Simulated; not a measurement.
# CuCrS2, a composed functional: a self-consistent calculation at fixed positions

Program: an electronic-structure code (development build), plane waves with its own PAW datasets. The cell is strained, with displaced atoms. It was generated, and needn't be a real material.

## Input

Lengths are in Å, energies in eV and positions fractional. Keys for the starting density, mixing and convergence are left out.

```yaml
crystal:
  lattice:
    - [3.515066, -0.072057, 0.016005]
    - [-1.819936, 3.070302, -0.041268]
    - [0.070255, -2.091613, 6.261538]
  atoms:
    - { symbol: Cu, position: [0.156111, 0.275274, 0.457874] }
    - { symbol: Cr, position: [0.964721, 0.943818, 0.997186] }
    - { symbol: S, position: [0.361272, 0.590694, 0.796452] }
    - { symbol: S, position: [0.714022, 0.434232, 0.204618] }
kpoints:
  mp_grid: { grid: [6, 6, 3], shift: [0.5, 0.5, 0.5] }
magnetization:
  spin_polarized: false
scf:
  occupations: { method: gaussian, width: 0.0242 }
  lower_state_search: "off"
hamiltonian:
  pseudopotentials: { kind: paw }
  xc: { exchange: { rpw86: 0.35, pbe: 0.65 }, correlation: pbesol }
basis:
  ecutwfc: 420
```

## Result

- Free energy: -11850.2960 eV per cell, -2962.5740 eV per atom (its zero depends on the PAW datasets)
- Energy extrapolated to zero smearing: -11850.2946 eV per cell
- Valence electrons: 45
- k-points at the start of the run: 54
- Spin: not polarised

Electrons near each atom are the smooth valence density's integral over a sphere (radii in Å: Cu 1.40, Cr 1.40, S 1.32). The spheres may overlap, only waves up to 11 Å⁻¹ are summed, and the values aren't ionic charges.

| Atom | Electrons |
|---|---|
| Cu 1 | 18.52 |
| Cr 2 | 13.74 |
| S 3 | 5.67 |
| S 4 | 5.48 |

Long-wave Fourier components of the smooth valence density, as the integral over the cell of the density times exp(-iG·r), in electrons:

| h k l | d, Å | Re | Im |
|---|---|---|---|
| 0 0 1 | 6.238 | -1.71 | -4.38 |
| 0 0 2 | 3.119 | 17.7 | 7.83 |
| 1 -1 0 | 3.044 | 20.0 | 8.74 |
| 0 1 -1 | 3.003 | 15.9 | 16.3 |
| 1 -1 1 | 2.955 | -3.30 | -12.5 |
| 1 0 0 | 2.948 | 14.8 | -9.37 |
| 0 1 0 | 2.866 | 2.02 | -10.5 |
| 1 0 -1 | 2.848 | -0.25 | 16.5 |
| 0 1 -2 | 2.570 | 3.27 | -8.03 |
| 1 -1 -1 | 2.559 | -0.13 | -8.04 |
| 1 0 1 | 2.514 | 0.45 | 10.1 |
| 1 -1 2 | 2.407 | 9.98 | 11.9 |
| 1 0 -2 | 2.339 | 8.04 | -11.1 |
| 0 1 1 | 2.331 | 3.76 | 15.7 |

This state isn't known to be the ground state. Spin polarisation was switched off, and a magnetic state may lie much lower.
